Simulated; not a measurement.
# C4H5, PBE: a self-consistent calculation at fixed positions

Program: an electronic-structure code (development build), plane waves with its own PAW datasets. The system is an isolated atom, molecule or cluster in a periodic box.

## Input

Lengths are in Å, energies in eV and positions fractional. Keys for the starting density, mixing and convergence are left out.

```yaml
crystal:
  lattice:
    - [12.317869, 0.0, 0.0]
    - [0.0, 10.907433, 0.0]
    - [0.0, 0.0, 11.463941]
  atoms:
    - { symbol: C, position: [0.6151131, 0.397956691, 0.517155127], spin: 0.0 }
    - { symbol: C, position: [0.50948205, 0.411228818, 0.54254514], spin: 0.0 }
    - { symbol: C, position: [0.429140452, 0.435918375, 0.447798309], spin: 1.0 }
    - { symbol: C, position: [0.387163535, 0.546391244, 0.437726344], spin: 0.0 }
    - { symbol: H, position: [0.672511643, 0.38080749, 0.585897897], spin: 0.0 }
    - { symbol: H, position: [0.641471036, 0.407740785, 0.429547407], spin: 0.0 }
    - { symbol: H, position: [0.482823407, 0.404163532, 0.631340465], spin: 0.0 }
    - { symbol: H, position: [0.409406637, 0.61919251, 0.49521203], spin: 0.0 }
    - { symbol: H, position: [0.327488357, 0.56562215, 0.368659535], spin: 0.0 }
kpoints:
  mp_grid: { grid: [1, 1, 1], shift: [0.0, 0.0, 0.0] }
magnetization:
  spin_polarized: true
scf:
  occupations: { method: fermi_dirac }
hamiltonian:
  pseudopotentials: { kind: paw }
  xc: pbe
basis:
  ecutwfc: 420
```

## Result

- Free energy: -1079.9960 eV per cell, -119.9996 eV per atom (its zero depends on the PAW datasets)
- Energy extrapolated to zero smearing: -1079.9959 eV per cell
- Valence electrons: 21
- k-points at the start of the run: 1
- Spin: collinear
- Total spin moment of the cell: about 1.0 μB

Electrons near each atom are the smooth valence density's integral over a sphere (radii in Å: C 1.06, H 0.66). The spheres may overlap, only waves up to 11 Å⁻¹ are summed, and the values aren't ionic charges. The spin moments are the program's own, from other spheres that don't overlap.

| Atom | Electrons | Spin moment, μB |
|---|---|---|
| C 1 | 4.59 | 0.04 |
| C 2 | 4.62 | 0.00 |
| C 3 | 4.26 | 0.25 |
| C 4 | 4.62 | -0.01 |
| H 5 | 0.89 | 0.00 |
| H 6 | 0.90 | 0.00 |
| H 7 | 0.89 | 0.00 |
| H 8 | 0.88 | 0.02 |
| H 9 | 0.85 | 0.01 |

Long-wave Fourier components of the smooth valence density, as its integral over the cell times exp(-iG·r), in electrons:

| h k l | d, Å | Re | Im |
|---|---|---|---|
| 1 0 0 | 12.318 | -16.5 | -1.30 |
| 0 0 1 | 11.464 | -18.8 | -1.29 |
| 0 1 0 | 10.907 | -17.4 | -5.43 |
| 1 0 1 | 8.392 | 12.4 | 1.53 |
| 1 0 -1 | 8.392 | 17.3 | 0.25 |
| 1 1 0 | 8.166 | 16.9 | 6.24 |
| 1 -1 0 | 8.166 | 10.5 | -2.92 |
| 0 1 1 | 7.902 | 17.0 | 6.38 |
| 0 1 -1 | 7.902 | 14.1 | 3.58 |
| 1 1 1 | 6.651 | -14.1 | -6.22 |
| 1 1 -1 | 6.651 | -16.2 | -4.60 |
| 1 -1 1 | 6.651 | -6.26 | 2.18 |
| 1 -1 -1 | 6.651 | -12.6 | 3.65 |
| 2 0 0 | 6.159 | 6.74 | 2.39 |

This state isn't known to be the ground state.
